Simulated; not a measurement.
# Tm2Ge4, a composed functional +U: a self-consistent calculation at fixed positions

Program: an electronic-structure code (development build), plane waves with its own PAW datasets. The cell matches entry 4001134 of the Crystallography Open Database, at 1.045 times its volume per atom.

## Input

Lengths are in Å, energies in eV and positions fractional. Keys for the starting density, mixing and convergence are left out.

```yaml
crystal:
  lattice:
    - [2.02799672, 7.97550173, 0.0]
    - [2.02799672, -7.97550173, 0.0]
    - [0.0, 0.0, -3.9173773]
  atoms:
    - { symbol: Tm, position: [0.10358, 0.89642, 0.75] }
    - { symbol: Tm, position: [0.89642, 0.10358, 0.25] }
    - { symbol: Ge, position: [0.7473, 0.2527, 0.75] }
    - { symbol: Ge, position: [0.2527, 0.7473, 0.25] }
    - { symbol: Ge, position: [0.44727, 0.55273, 0.75] }
    - { symbol: Ge, position: [0.55273, 0.44727, 0.25] }
kpoints:
  mp_grid: { grid: [5, 5, 5], shift: [0.0, 0.0, 0.0] }
magnetization:
  spin_polarized: false
scf:
  occupations: { method: methfessel_paxton, width: 0.1884 }
hamiltonian:
  pseudopotentials: { kind: paw }
  xc: { exchange: r2scan, correlation: pbesol }
  hubbard:
    projectors: all-electron-ortho-atomic
    sites: [{ species: Tm, l: f, u_eff: 3.0 }]
basis:
  ecutwfc: 500
```

## Result

- Free energy: -43100.4338 eV per cell, -7183.4056 eV per atom (its zero depends on the PAW datasets)
- Energy extrapolated to zero smearing: -43100.4279 eV per cell
- Valence electrons: 102
- k-points at the start of the run: 27
- Spin: not polarised

Electrons near each atom are the smooth valence density's integral over a sphere (radii in Å: Tm 1.40, Ge 1.40). The spheres may overlap, only waves up to 11 Å⁻¹ are summed, and the values aren't ionic charges.

| Atom | Electrons |
|---|---|
| Tm 1 | 20.82 |
| Tm 2 | 20.82 |
| Ge 3 | 12.81 |
| Ge 4 | 12.81 |
| Ge 5 | 13.10 |
| Ge 6 | 13.10 |

Eigenvalues of the Hubbard occupation matrices (for one spin):

- Tm 1 4f: 0.25 0.99 0.99 1.00 1.00 1.00 1.00
- Tm 2 4f: 0.25 0.99 0.99 1.00 1.00 1.00 1.00

Long-wave Fourier components of the smooth valence density, as its integral over the cell times exp(-iG·r), in electrons:

| h k l | d, Å | Re | Im |
|---|---|---|---|
| 1 -1 0 | 7.976 | 5.87 | 0.00 |
| 2 -2 0 | 3.988 | -3.48 | 0.00 |
| 0 1 0 | 3.931 | 7.25 | 0.00 |
| 1 0 0 | 3.931 | 7.25 | 0.00 |
| 1 -1 1 | 3.516 | 20.5 | 0.00 |
| 1 -1 -1 | 3.516 | -20.5 | 0.00 |
| 1 -2 0 | 3.225 | -22.1 | 0.00 |
| 2 -1 0 | 3.225 | -22.1 | 0.00 |
| 2 -2 1 | 2.795 | -3.99 | 0.00 |
| 2 -2 -1 | 2.795 | 3.99 | 0.00 |
| 0 1 1 | 2.775 | -5.68 | 0.00 |
| 0 1 -1 | 2.775 | 5.68 | 0.00 |
| 1 0 1 | 2.775 | 5.68 | 0.00 |
| 1 0 -1 | 2.775 | -5.68 | 0.00 |

This state isn't known to be the ground state.
